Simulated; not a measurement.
# Cr2F6, r2SCAN +U: a self-consistent calculation at fixed positions

Program: an electronic-structure code (development build), plane waves with its own PAW datasets. The cell matches entry 2102652 of the Crystallography Open Database, at 1.025 times its volume per atom.

## Input

Lengths are in Å, energies in eV and positions fractional. Keys for the starting density, mixing and convergence are left out.

```yaml
crystal:
  lattice:
    - [2.51394449, 1.4514257, 4.4414683]
    - [-2.51394449, 1.4514257, 4.4414683]
    - [0.0, -2.90285139, 4.4414683]
  atoms:
    - { symbol: Cr, position: [0.0, 0.0, 0.0] }
    - { symbol: Cr, position: [0.5, 0.5, 0.5] }
    - { symbol: F, position: [0.8653, 0.6347, 0.25] }
    - { symbol: F, position: [0.25, 0.8653, 0.6347] }
    - { symbol: F, position: [0.6347, 0.25, 0.8653] }
    - { symbol: F, position: [0.1347, 0.3653, 0.75] }
    - { symbol: F, position: [0.75, 0.1347, 0.3653] }
    - { symbol: F, position: [0.3653, 0.75, 0.1347] }
kpoints:
  mp_grid: { grid: [4, 4, 4], shift: [0.0, 0.0, 0.0] }
magnetization:
  spin_polarized: true
scf:
  occupations: { method: tetrahedron }
hamiltonian:
  pseudopotentials: { kind: paw }
  xc: r2scan
  hubbard:
    projectors: all-electron-ortho-atomic
    sites: [{ species: Cr, l: d, u_eff: 2.46 }]
basis:
  ecutwfc: 500
```

## Result

- Free energy: -11628.9707 eV per cell, -1453.6213 eV per atom (its zero depends on the PAW datasets)
- Valence electrons: 70
- k-points at the start of the run: 36 (the crystal's symmetry wasn't imposed)
- Spin: collinear
- Total spin moment of the cell: about 0.0 μB

Electrons near each atom are the smooth valence density's integral over a sphere (radii in Å: Cr 1.40, F 0.96). The spheres may overlap, only waves up to 11 Å⁻¹ are summed, and the values aren't ionic charges. The spin moments are the program's own, from other spheres that don't overlap.

| Atom | Electrons | Spin moment, μB |
|---|---|---|
| Cr 1 | 14.05 | -2.42 |
| Cr 2 | 14.05 | 2.42 |
| F 3 | 6.79 | 0.00 |
| F 4 | 6.79 | 0.00 |
| F 5 | 6.79 | 0.00 |
| F 6 | 6.79 | 0.00 |
| F 7 | 6.79 | 0.00 |
| F 8 | 6.79 | 0.00 |

Long-wave Fourier components of the smooth valence density, as its integral over the cell times exp(-iG·r), in electrons:

| h k l | d, Å | Re | Im |
|---|---|---|---|
| 0 1 1 | 3.645 | 26.1 | 0.00 |
| 1 0 1 | 3.645 | 26.1 | 0.00 |
| 1 1 0 | 3.645 | 26.1 | 0.00 |
| 1 2 1 | 2.646 | 11.7 | 0.00 |
| 2 1 1 | 2.646 | 11.7 | 0.00 |
| 1 1 2 | 2.646 | 11.7 | 0.00 |
| 1 -1 0 | 2.514 | 2.70 | 0.00 |
| 0 1 -1 | 2.514 | 2.70 | 0.00 |
| 1 0 -1 | 2.514 | 2.70 | 0.00 |
| 2 2 2 | 2.221 | -12.0 | 0.00 |
| 0 2 1 | 2.188 | -20.3 | 0.00 |
| 2 0 1 | 2.188 | 20.3 | 0.00 |
| 1 2 0 | 2.188 | 20.3 | 0.00 |
| 2 1 0 | 2.188 | -20.3 | 0.00 |

This state isn't known to be the ground state.
